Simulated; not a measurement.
# F6LaBiCs2, r2SCAN: a self-consistent calculation at fixed positions

Program: an electronic-structure code (development build), plane waves with its own PAW datasets. The cell is a known structure type with other elements put in, at an estimated volume. It was generated, and needn't be a real material.

## Input

Lengths are in Å, energies in eV and positions fractional. Keys for the starting density, mixing and convergence are left out.

```yaml
crystal:
  lattice:
    - [0.0, 4.737806, 4.737806]
    - [4.737806, 0.0, 4.737806]
    - [4.737806, 4.737806, 0.0]
  atoms:
    - { symbol: F, position: [0.76, 0.24, 0.24] }
    - { symbol: F, position: [0.24, 0.76, 0.24] }
    - { symbol: F, position: [0.24, 0.76, 0.76] }
    - { symbol: F, position: [0.76, 0.24, 0.76] }
    - { symbol: F, position: [0.24, 0.24, 0.76] }
    - { symbol: F, position: [0.76, 0.76, 0.24] }
    - { symbol: La, position: [0.5, 0.5, 0.5] }
    - { symbol: Bi, position: [0.0, 0.0, 0.0] }
    - { symbol: Cs, position: [0.25, 0.25, 0.25] }
    - { symbol: Cs, position: [0.75, 0.75, 0.75] }
kpoints:
  mp_grid: { grid: [4, 4, 4], shift: [0.0, 0.0, 0.0] }
magnetization:
  spin_polarized: false
scf:
  occupations: { method: fermi_dirac }
  lower_state_search: "off"
hamiltonian:
  pseudopotentials: { kind: paw }
  xc: r2scan
basis:
  ecutwfc: 500
```

## Result

- Free energy: -34915.1585 eV per cell, -3491.5159 eV per atom (its zero depends on the PAW datasets)
- Energy extrapolated to zero smearing: -34914.9986 eV per cell
- Valence electrons: 86
- k-points at the start of the run: 8
- Spin: not polarised

Electrons near each atom are the smooth valence density's integral over a sphere (radii in Å: F 0.96, La 1.40, Bi 1.40, Cs 1.40). The spheres may overlap, only waves up to 11 Å⁻¹ are summed, and the values aren't ionic charges.

| Atom | Electrons |
|---|---|
| F 1 | 6.73 |
| F 2 | 6.73 |
| F 3 | 6.73 |
| F 4 | 6.73 |
| F 5 | 6.73 |
| F 6 | 6.73 |
| La 7 | 8.18 |
| Bi 8 | 12.76 |
| Cs 9 | 6.69 |
| Cs 10 | 6.69 |

Long-wave Fourier components of the smooth valence density, as its integral over the cell times exp(-iG·r), in electrons:

| h k l | d, Å | Re | Im |
|---|---|---|---|
| 0 0 1 | 5.471 | 6.74 | 0.00 |
| 0 1 0 | 5.471 | 6.74 | 0.00 |
| 1 0 0 | 5.471 | 6.74 | 0.00 |
| 1 1 1 | 5.471 | 6.74 | 0.00 |
| 0 1 1 | 4.738 | 19.9 | 0.00 |
| 1 0 1 | 4.738 | 19.9 | 0.00 |
| 1 1 0 | 4.738 | 19.9 | 0.00 |
| 0 1 -1 | 3.350 | 9.31 | 0.00 |
| 1 0 -1 | 3.350 | 9.31 | 0.00 |
| 1 1 2 | 3.350 | 9.31 | 0.00 |
| 1 2 1 | 3.350 | 9.31 | 0.00 |
| 1 -1 0 | 3.350 | 9.31 | 0.00 |
| 2 1 1 | 3.350 | 9.31 | 0.00 |
| 0 1 2 | 2.857 | 3.04 | 0.00 |

This state isn't known to be the ground state.
